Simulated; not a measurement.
# Nd2Co2SiC, r2SCAN +U: a self-consistent calculation at fixed positions

Program: an electronic-structure code (development build), plane waves with its own PAW datasets. The cell is strained, with displaced atoms. It was generated, and needn't be a real material.

## Input

Lengths are in Å, energies in eV and positions fractional. Keys for the starting density, mixing and convergence are left out.

```yaml
crystal:
  lattice:
    - [-1.804219, 3.064845, 4.392183]
    - [3.939002, 0.161891, 0.036889]
    - [2.052223, 3.18551, -4.363965]
  atoms:
    - { symbol: Nd, position: [0.312299, 0.801346, 0.696915] }
    - { symbol: Nd, position: [0.678982, 0.177547, 0.304568] }
    - { symbol: Co, position: [0.794214, 0.492701, 0.799217] }
    - { symbol: Co, position: [0.220275, 0.515897, 0.208211] }
    - { symbol: Si, position: [0.992804, 0.995459, 0.003179] }
    - { symbol: C, position: [0.490822, 0.498181, 0.496613] }
kpoints:
  mp_grid: { grid: [4, 5, 4], shift: [0.5, 0.5, 0.0] }
magnetization:
  spin_polarized: true
scf:
  occupations: { method: methfessel_paxton, width: 0.1314 }
hamiltonian:
  pseudopotentials: { kind: paw }
  xc: r2scan
  hubbard:
    projectors: all-electron-ortho-atomic
    sites:
      - { species: Co, l: d, u_eff: 6.82 }
      - { species: Nd, l: f, u_eff: 5.05 }
basis:
  ecutwfc: 500
```

## Result

- Free energy: -25839.4990 eV per cell, -4306.5832 eV per atom (its zero depends on the PAW datasets)
- Energy extrapolated to zero smearing: -25839.4990 eV per cell
- Valence electrons: 70
- k-points at the start of the run: 40
- Spin: collinear
- Total spin moment of the cell: about 10.8 μB

Electrons near each atom are the smooth valence density's integral over a sphere (radii in Å: Nd 1.40, Co 1.39, Si 1.40, C 1.06). The spheres may overlap, only waves up to 11 Å⁻¹ are summed, and the values aren't ionic charges. The spin moments are the program's own, from other spheres that don't overlap.

| Atom | Electrons | Spin moment, μB |
|---|---|---|
| Nd 1 | 11.52 | 3.06 |
| Nd 2 | 11.53 | 3.07 |
| Co 3 | 17.03 | 1.70 |
| Co 4 | 17.22 | 1.62 |
| Si 5 | 3.58 | -0.08 |
| C 6 | 4.05 | -0.12 |

Long-wave Fourier components of the smooth valence density, as its integral over the cell times exp(-iG·r), in electrons:

| h k l | d, Å | Re | Im |
|---|---|---|---|
| 1 0 0 | 5.105 | -2.22 | -0.63 |
| 0 0 1 | 5.066 | 0.93 | -0.30 |
| 1 0 -1 | 4.396 | 21.1 | -0.83 |
| 0 1 0 | 3.612 | -22.4 | 1.20 |
| 1 -1 -1 | 3.563 | -22.7 | -0.34 |
| 0 1 1 | 3.452 | -16.5 | -0.56 |
| 1 -1 0 | 3.209 | -17.9 | 0.87 |
| 1 0 1 | 3.117 | -4.79 | 2.12 |
| 1 1 0 | 2.742 | 7.05 | 1.20 |
| 1 -1 -2 | 2.688 | 5.03 | -0.34 |
| 2 0 -1 | 2.660 | 12.9 | 0.22 |
| 1 0 -2 | 2.644 | 16.0 | 0.34 |
| 0 1 -1 | 2.606 | 2.39 | 0.59 |
| 2 -1 -1 | 2.579 | 4.19 | 0.42 |

This state isn't known to be the ground state. An open f shell has many self-consistent states, and a run often ends in a higher one.
